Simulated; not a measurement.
# I2Nb, PBEsol with spin-orbit coupling: a self-consistent calculation at fixed positions

Program: an electronic-structure code (development build), plane waves with its own PAW datasets. The cell is a known structure type with other elements put in, at an estimated volume. It was generated, and needn't be a real material.

## Input

Lengths are in Å, energies in eV and positions fractional. Keys for the starting density, mixing and convergence are left out.

```yaml
crystal:
  lattice:
    - [4.78067636, 0.0, 0.0]
    - [-2.39033767, 4.14018859, 0.0]
    - [0.0, 0.0, 5.02662726]
  atoms:
    - { symbol: I, position: [0.3333, 0.6667, 0.5] }
    - { symbol: I, position: [0.6666, 0.3333, 0.5] }
    - { symbol: Nb, position: [0.0, 0.0, 0.0], spin: 1, spin_axis: [1.0, 0.0, 0.0] }
kpoints:
  mp_grid: { grid: [4, 4, 4], shift: [0.0, 0.0, 0.0] }
magnetization:
  noncollinear: true
  spin_orbit: true
scf:
  occupations: { method: fermi_dirac }
hamiltonian:
  pseudopotentials: { kind: paw_fr }
  xc: pbesol
basis:
  ecutwfc: 420
```

## Result

- Free energy: -19360.0595 eV per cell, -6453.3532 eV per atom (its zero depends on the PAW datasets)
- Energy extrapolated to zero smearing: -19359.9889 eV per cell
- Valence electrons: 47
- k-points at the start of the run: 24
- Spin: spinor wavefunctions
- Total spin moment of the cell: about (4.0, 0.0, 0.0) μB

Electrons near each atom are the smooth valence density's integral over a sphere (radii in Å: I 1.40, Nb 1.40). The spheres may overlap, only waves up to 11 Å⁻¹ are summed, and the values aren't ionic charges. The spin moments are the program's own, under a smooth weight round each atom that overlaps its neighbours', so an atom can show some of a neighbour's spin and they needn't add up to the total.

| Atom | Electrons | Spin moment (x, y, z), μB |
|---|---|---|
| I 1 | 15.19 | -0.01, 0.00, 0.00 |
| I 2 | 15.19 | -0.01, 0.00, 0.00 |
| Nb 3 | 10.97 | 2.14, 0.00, 0.00 |

Long-wave Fourier components of the smooth valence density, as its integral over the cell times exp(-iG·r), in electrons:

| h k l | d, Å | Re | Im |
|---|---|---|---|
| 0 0 1 | 5.027 | -17.6 | 0.00 |
| 0 1 0 | 4.140 | -3.65 | 0.00 |
| 1 0 0 | 4.140 | -3.66 | 0.00 |
| 1 -1 0 | 4.140 | -3.66 | 0.00 |
| 0 1 1 | 3.196 | 17.8 | 0.00 |
| 0 1 -1 | 3.196 | 17.8 | 0.00 |
| 1 0 1 | 3.196 | 17.8 | 0.00 |
| 1 0 -1 | 3.196 | 17.8 | 0.00 |
| 1 -1 1 | 3.196 | 17.8 | 0.00 |
| 1 -1 -1 | 3.196 | 17.8 | 0.00 |
| 0 0 2 | 2.513 | 22.5 | 0.00 |
| 1 1 0 | 2.390 | 21.4 | 0.01 |
| 1 -2 0 | 2.390 | 21.4 | 0.01 |
| 2 -1 0 | 2.390 | 21.4 | 0.01 |

This state isn't known to be the ground state.
